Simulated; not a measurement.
# KPtSb2Au, PBEsol: a self-consistent calculation at fixed positions

Program: an electronic-structure code (development build), plane waves with its own PAW datasets. The cell is a crystal's, with a point defect. It was generated, and needn't be a real material.

## Input

Lengths are in Å, energies in eV and positions fractional. Keys for the starting density, mixing and convergence are left out.

```yaml
crystal:
  lattice:
    - [2.149896, 3.696902, 0.045871]
    - [-2.145364, 3.694285, -0.004743]
    - [0.091339, -2.420166, 8.133706]
  atoms:
    - { symbol: K, position: [0.503565, 0.485399, 0.503385] }
    - { symbol: Pt, position: [0.998775, 0.01297, 0.993937] }
    - { symbol: Sb, position: [0.269124, 0.25389, 0.78608] }
    - { symbol: Sb, position: [0.736949, 0.739874, 0.209182] }
    - { symbol: Au, position: [0.204434, 0.021181, 0.261083] }
kpoints:
  mp_grid: { grid: [5, 5, 3], shift: [0.0, 0.5, 0.0] }
magnetization:
  spin_polarized: false
scf:
  occupations: { method: fermi_dirac }
  lower_state_search: "off"
hamiltonian:
  pseudopotentials: { kind: paw }
  xc: pbesol
basis:
  ecutwfc: 420
```

## Result

- Free energy: -39718.4874 eV per cell, -7943.6975 eV per atom (its zero depends on the PAW datasets)
- Energy extrapolated to zero smearing: -39718.4441 eV per cell
- Valence electrons: 76
- k-points at the start of the run: 38
- Spin: not polarised

Electrons near each atom are the smooth valence density's integral over a sphere (radii in Å: K 1.40, Pt 1.40, Sb 1.40, Au 1.40). The spheres may overlap, only waves up to 11 Å⁻¹ are summed, and the values aren't ionic charges.

| Atom | Electrons |
|---|---|
| K 1 | 7.94 |
| Pt 2 | 17.09 |
| Sb 3 | 12.92 |
| Sb 4 | 13.82 |
| Au 5 | 18.79 |

Long-wave Fourier components of the smooth valence density, as its integral over the cell times exp(-iG·r), in electrons:

| h k l | d, Å | Re | Im |
|---|---|---|---|
| 0 0 1 | 8.145 | 14.0 | -16.7 |
| 0 0 2 | 4.073 | -13.8 | 2.30 |
| 1 0 0 | 3.687 | 8.53 | -12.8 |
| 0 1 0 | 3.662 | 19.3 | -3.35 |
| 1 1 -1 | 3.648 | 18.0 | 1.03 |
| 0 1 -1 | 3.566 | -0.84 | 12.4 |
| 1 1 0 | 3.548 | 0.25 | -13.7 |
| 1 0 -1 | 3.529 | 10.8 | 4.86 |
| 1 0 1 | 3.211 | 22.3 | -2.28 |
| 0 1 1 | 3.152 | 31.7 | -11.4 |
| 1 1 -2 | 3.147 | 30.2 | 9.95 |
| 0 1 -2 | 2.977 | -13.3 | -2.45 |
| 1 1 1 | 2.963 | -12.3 | -1.60 |
| 1 0 -2 | 2.922 | -5.41 | 9.91 |

This state isn't known to be the ground state.
